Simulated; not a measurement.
# C2Hf2, a composed functional: a self-consistent calculation at fixed positions

Program: an electronic-structure code (development build), plane waves with its own PAW datasets. The cell is strained, with displaced atoms. It was generated, and needn't be a real material.

## Input

Lengths are in Å, energies in eV and positions fractional. Keys for the starting density, mixing and convergence are left out.

```yaml
crystal:
  lattice:
    - [-4.472556, 2.294508, 2.222378]
    - [2.272458, 0.00169, 2.293047]
    - [2.258352, 2.322861, 0.015796]
  atoms:
    - { symbol: C, position: [0.001192, 0.007357, 0.98471] }
    - { symbol: C, position: [0.506312, 0.502138, 0.498436] }
    - { symbol: Hf, position: [0.247851, 0.752255, 0.752556] }
    - { symbol: Hf, position: [0.753411, 0.243658, 0.246312] }
kpoints:
  mp_grid: { grid: [2, 5, 5], shift: [0, 0, 0] }
magnetization:
  spin_polarized: false
scf:
  occupations: { method: fermi_dirac }
hamiltonian:
  pseudopotentials: { kind: paw }
  xc: { exchange: pbe, correlation: pbe, exx: { coeff: 0.13 } }
basis:
  ecutwfc: 420
```

## Result

The hybrid ran on the mesh above. Its free energy and density were then corrected to a 4×6×6 mesh, by adding the change that a PBE run showed between the two meshes.

- Free energy: -31946.1178 eV per cell, -7986.5294 eV per atom (its zero depends on the PAW datasets)
- Valence electrons: 60
- k-points at the start of the run: 26
- Spin: not polarised

Electrons near each atom are the smooth valence density's integral over a sphere (radii in Å: C 1.06, Hf 1.40). The spheres may overlap, only waves up to 11 Å⁻¹ are summed, and the values aren't ionic charges.

| Atom | Electrons |
|---|---|
| C 1 | 4.03 |
| C 2 | 3.98 |
| Hf 3 | 24.41 |
| Hf 4 | 24.44 |

Long-wave Fourier components of the smooth valence density, as its integral over the cell times exp(-iG·r), in electrons:

| h k l | d, Å | Re | Im |
|---|---|---|---|
| 1 0 0 | 5.208 | 0.78 | 0.11 |
| 0 0 1 | 2.784 | 0.65 | 0.20 |
| 0 1 0 | 2.758 | 0.90 | -0.07 |
| 1 -1 -1 | 2.741 | -2.10 | -0.01 |
| 0 1 1 | 2.650 | -27.6 | -0.42 |
| 1 -1 0 | 2.647 | -27.6 | 0.56 |
| 1 0 -1 | 2.624 | -27.4 | -0.09 |
| 2 0 0 | 2.604 | -27.3 | 0.05 |
| 1 0 1 | 2.315 | 31.8 | 0.10 |
| 1 1 0 | 2.271 | 31.1 | 0.06 |
| 2 -1 -1 | 2.251 | 30.7 | -0.91 |
| 1 1 1 | 2.106 | 0.76 | 0.13 |
| 2 -1 0 | 2.095 | -1.58 | 0.17 |
| 2 0 -1 | 2.062 | -1.37 | -0.02 |

This state isn't known to be the ground state.
